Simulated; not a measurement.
# Li3GdBi2, r2SCAN +U with spin-orbit coupling: a self-consistent calculation at fixed positions

Program: an electronic-structure code (development build), plane waves with its own PAW datasets. The cell is strained, with displaced atoms. It was generated, and needn't be a real material.

## Input

Lengths are in Å, energies in eV and positions fractional. Keys for the starting density, mixing and convergence are left out.

```yaml
crystal:
  lattice:
    - [4.617307, -0.029654, 0.057873]
    - [-2.334335, 4.051415, 0.023055]
    - [0.091819, 0.095249, 7.358014]
  atoms:
    - { symbol: Li, position: [0.320071, 0.72194, 0.636611] }
    - { symbol: Li, position: [0.669188, 0.287347, 0.337154] }
    - { symbol: Li, position: [0.957992, 0.986916, 0.509388] }
    - { symbol: Gd, position: [0.003509, 0.988555, 0.004296] }
    - { symbol: Bi, position: [0.326057, 0.643434, 0.268031] }
    - { symbol: Bi, position: [0.691205, 0.381594, 0.767827] }
kpoints:
  mp_grid: { grid: [5, 5, 3], shift: [0.0, 0.5, 0.5] }
magnetization:
  noncollinear: true
  spin_orbit: true
scf:
  occupations: { method: fermi_dirac, width: 0.0287 }
hamiltonian:
  pseudopotentials: { kind: paw_fr }
  xc: r2scan
  hubbard:
    projectors: all-electron-ortho-atomic
    sites: [{ species: Gd, l: f, u_eff: 1.54 }]
basis:
  ecutwfc: 500
```

## Result

- Free energy: -34694.0757 eV per cell, -5782.3460 eV per atom (its zero depends on the PAW datasets)
- Energy extrapolated to zero smearing: -34694.0662 eV per cell
- Valence electrons: 57
- k-points at the start of the run: 38
- Spin: spinor wavefunctions, with every site's spin moment under 0.01 μB

Electrons near each atom are the smooth valence density's integral over a sphere (radii in Å: Li 1.40, Gd 1.40, Bi 1.40). The spheres may overlap, only waves up to 11 Å⁻¹ are summed, and the values aren't ionic charges.

| Atom | Electrons |
|---|---|
| Li 1 | 2.79 |
| Li 2 | 2.79 |
| Li 3 | 2.52 |
| Gd 4 | 15.81 |
| Bi 5 | 13.12 |
| Bi 6 | 13.10 |

Eigenvalues of the Hubbard occupation matrices (spin and orbital together):

- Gd 4 4f: 0.00 0.00 0.00 0.00 0.01 0.01 0.85 0.85 0.98 0.98 0.99 0.99 1.00 1.00

Long-wave Fourier components of the smooth valence density, as its integral over the cell times exp(-iG·r), in electrons:

| h k l | d, Å | Re | Im |
|---|---|---|---|
| 0 0 1 | 7.354 | 10.3 | -0.53 |
| 0 1 0 | 4.035 | 0.01 | 2.26 |
| 1 -1 0 | 4.030 | 3.50 | -1.23 |
| 1 0 0 | 3.984 | 4.44 | 0.66 |
| 0 0 2 | 3.677 | -5.94 | 3.24 |
| 0 1 1 | 3.577 | 20.9 | -2.29 |
| 1 0 1 | 3.555 | -2.95 | 2.32 |
| 1 -1 1 | 3.548 | 27.0 | -3.25 |
| 1 -1 -1 | 3.521 | -3.21 | -3.71 |
| 0 1 -1 | 3.499 | -0.13 | 0.02 |
| 1 0 -1 | 3.453 | 24.7 | 0.48 |
| 0 1 2 | 2.754 | 24.2 | -2.34 |
| 1 0 2 | 2.750 | 14.7 | -2.60 |
| 1 -1 2 | 2.729 | 19.6 | -1.73 |

A later search on this cell and these settings reached a lower state, so the state above isn't the ground state.
